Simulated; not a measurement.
# NbRu, r2SCAN: a self-consistent calculation at fixed positions

Program: an electronic-structure code (development build), plane waves with its own PAW datasets. The cell is a crystal's, with a point defect. It was generated, and needn't be a real material.

## Input

Lengths are in Å, energies in eV and positions fractional. Keys for the starting density, mixing and convergence are left out.

```yaml
crystal:
  lattice:
    - [3.18852, -0.010891, 0.104945]
    - [-0.010891, 3.250538, -0.024419]
    - [0.104945, -0.024419, 3.218223]
  atoms:
    - { symbol: Nb, position: [0.502506, 0.46477, 0.468634] }
    - { symbol: Ru, position: [0.115117, 0.052853, 0.94488] }
kpoints:
  mp_grid: { grid: [6, 6, 6], shift: [0.0, 0.0, 0.0] }
magnetization:
  spin_polarized: false
scf:
  occupations: { method: fermi_dirac }
  lower_state_search: "off"
hamiltonian:
  pseudopotentials: { kind: paw }
  xc: r2scan
basis:
  ecutwfc: 500
```

## Result

- Free energy: -10454.2574 eV per cell, -5227.1287 eV per atom (its zero depends on the PAW datasets)
- Energy extrapolated to zero smearing: -10454.2141 eV per cell
- Valence electrons: 29
- k-points at the start of the run: 112
- Spin: not polarised

Electrons near each atom are the smooth valence density's integral over a sphere (radii in Å: Nb 1.40, Ru 1.40). The spheres may overlap, only waves up to 11 Å⁻¹ are summed, and the values aren't ionic charges.

| Atom | Electrons |
|---|---|
| Nb 1 | 11.56 |
| Ru 2 | 15.43 |

Long-wave Fourier components of the smooth valence density, as its integral over the cell times exp(-iG·r), in electrons:

| h k l | d, Å | Re | Im |
|---|---|---|---|
| 0 1 0 | 3.250 | 2.62 | -5.07 |
| 0 0 1 | 3.213 | 2.53 | 2.09 |
| 1 0 0 | 3.183 | 0.41 | -6.73 |
| 1 0 1 | 2.339 | 11.5 | -1.81 |
| 0 1 -1 | 2.302 | 10.2 | -4.35 |
| 1 -1 0 | 2.281 | 11.1 | -3.78 |
| 0 1 1 | 2.268 | 11.2 | 1.97 |
| 1 1 0 | 2.267 | 7.87 | -5.13 |
| 1 0 -1 | 2.191 | 7.38 | -6.73 |
| 1 -1 1 | 1.912 | 1.88 | -0.09 |
| 1 1 1 | 1.885 | 0.85 | -4.62 |
| 1 1 -1 | 1.822 | -2.24 | -4.73 |
| 1 -1 -1 | 1.812 | 0.77 | -1.92 |
| 0 2 0 | 1.625 | 5.00 | -1.35 |

This state isn't known to be the ground state.
